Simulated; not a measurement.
# CoC, PBE0: a self-consistent calculation at fixed positions

Program: an electronic-structure code (development build), plane waves with its own PAW datasets. The cell is a known structure type with other elements put in, at an estimated volume. It was generated, and needn't be a real material.

## Input

Lengths are in Å, energies in eV and positions fractional. Keys for the starting density, mixing and convergence are left out.

```yaml
crystal:
  lattice:
    - [0.0, 2.005833, 2.005833]
    - [2.005833, 0.0, 2.005833]
    - [2.005833, 2.005833, 0.0]
  atoms:
    - { symbol: Co, position: [0.0, 0.0, 0.0], spin: 3.0 }
    - { symbol: C, position: [0.5, 0.5, 0.5] }
kpoints:
  mp_grid: { grid: [8, 8, 8], shift: [0, 0, 0] }
magnetization:
  spin_polarized: true
scf:
  occupations: { method: gaussian, width: 0.213 }
hamiltonian:
  pseudopotentials: { kind: paw }
  xc: pbe0
basis:
  ecutwfc: 420
```

## Result

- Free energy: -5373.0316 eV per cell, -2686.5158 eV per atom (its zero depends on the PAW datasets)
- Energy extrapolated to zero smearing: -5373.0310 eV per cell
- Valence electrons: 21
- k-points at the start of the run: 29
- Spin: collinear
- Total spin moment of the cell: about 0.6 μB

Electrons near each atom are the smooth valence density's integral over a sphere (radii in Å: Co 1.39, C 1.06). The spheres may overlap, only waves up to 11 Å⁻¹ are summed, and the values aren't ionic charges. The spin moments are the program's own, from other spheres that don't overlap.

| Atom | Electrons | Spin moment, μB |
|---|---|---|
| Co 1 | 17.63 | 0.35 |
| C 2 | 3.84 | 0.18 |

Long-wave Fourier components of the smooth valence density, as its integral over the cell times exp(-iG·r), in electrons:

| h k l | d, Å | Re | Im |
|---|---|---|---|
| 0 0 1 | 2.316 | 9.16 | 0.00 |
| 0 1 0 | 2.316 | 9.16 | 0.00 |
| 1 0 0 | 2.316 | 9.16 | 0.00 |
| 1 1 1 | 2.316 | 9.16 | 0.00 |
| 0 1 1 | 2.006 | 10.7 | 0.00 |
| 1 0 1 | 2.006 | 10.7 | 0.00 |
| 1 1 0 | 2.006 | 10.7 | 0.00 |
| 0 1 -1 | 1.418 | 6.90 | 0.00 |
| 1 0 -1 | 1.418 | 6.90 | 0.00 |
| 1 1 2 | 1.418 | 6.90 | 0.00 |
| 1 2 1 | 1.418 | 6.90 | 0.00 |
| 1 -1 0 | 1.418 | 6.90 | 0.00 |
| 2 1 1 | 1.418 | 6.90 | 0.00 |
| 0 1 2 | 1.210 | 5.01 | 0.00 |

A later search on this cell and these settings reached a state 34 meV per atom lower, so the state above isn't the ground state.
